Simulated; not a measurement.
# F6CoSn, r2SCAN: a self-consistent calculation at fixed positions

Program: an electronic-structure code (development build), plane waves with its own PAW datasets. The cell matches entry 1537435 of the Crystallography Open Database, at 1.019 times its volume per atom.

## Input

Lengths are in Å, energies in eV and positions fractional. Keys for the starting density, mixing and convergence are left out.

```yaml
crystal:
  lattice:
    - [5.244299, 0.0, 0.0]
    - [-2.622149, 4.541698, 0.0]
    - [0.0, -3.027795, 4.674008]
  atoms:
    - { symbol: F, position: [0.421, 0.23, 0.249] }
    - { symbol: F, position: [0.019, 0.44, 0.249] }
    - { symbol: F, position: [0.809, 0.828, 0.249] }
    - { symbol: F, position: [0.579, 0.77, 0.751] }
    - { symbol: F, position: [0.981, 0.56, 0.751] }
    - { symbol: F, position: [0.191, 0.172, 0.751] }
    - { symbol: Co, position: [0.5, 0.0, 0.5] }
    - { symbol: Sn, position: [0.0, 0.0, 0.0] }
kpoints:
  mp_grid: { grid: [4, 5, 4], shift: [0.0, 0.0, 0.0] }
magnetization:
  spin_polarized: false
scf:
  occupations: { method: fermi_dirac }
  lower_state_search: "off"
hamiltonian:
  pseudopotentials: { kind: paw }
  xc: r2scan
basis:
  ecutwfc: 500
```

## Result

- Free energy: -16026.7822 eV per cell, -2003.3478 eV per atom (its zero depends on the PAW datasets)
- Energy extrapolated to zero smearing: -16026.6704 eV per cell
- Valence electrons: 73
- k-points at the start of the run: 42
- Spin: not polarised

Electrons near each atom are the smooth valence density's integral over a sphere (radii in Å: F 0.96, Co 1.39, Sn 1.40). The spheres may overlap, only waves up to 11 Å⁻¹ are summed, and the values aren't ionic charges.

| Atom | Electrons |
|---|---|
| F 1 | 6.70 |
| F 2 | 6.70 |
| F 3 | 6.70 |
| F 4 | 6.70 |
| F 5 | 6.70 |
| F 6 | 6.70 |
| Co 7 | 15.43 |
| Sn 8 | 12.68 |

Long-wave Fourier components of the smooth valence density, as its integral over the cell times exp(-iG·r), in electrons:

| h k l | d, Å | Re | Im |
|---|---|---|---|
| 0 0 1 | 4.674 | -3.73 | 0.00 |
| 1 0 0 | 4.321 | 1.94 | 0.00 |
| 0 1 -1 | 4.321 | 1.94 | 0.00 |
| 1 -1 0 | 4.321 | 1.94 | 0.00 |
| 1 0 -1 | 3.812 | 18.8 | 0.00 |
| 1 -1 1 | 3.812 | 18.8 | 0.00 |
| 0 1 0 | 3.812 | 18.8 | 0.00 |
| 1 0 1 | 2.775 | 22.9 | 0.00 |
| 0 1 -2 | 2.775 | 22.9 | 0.00 |
| 1 -1 -1 | 2.775 | 22.9 | 0.00 |
| 2 -1 0 | 2.622 | 5.31 | 0.00 |
| 1 1 -1 | 2.622 | 5.31 | 0.00 |
| 1 -2 1 | 2.622 | 5.31 | 0.00 |
| 0 1 1 | 2.386 | -8.98 | 0.00 |

This state isn't known to be the ground state.
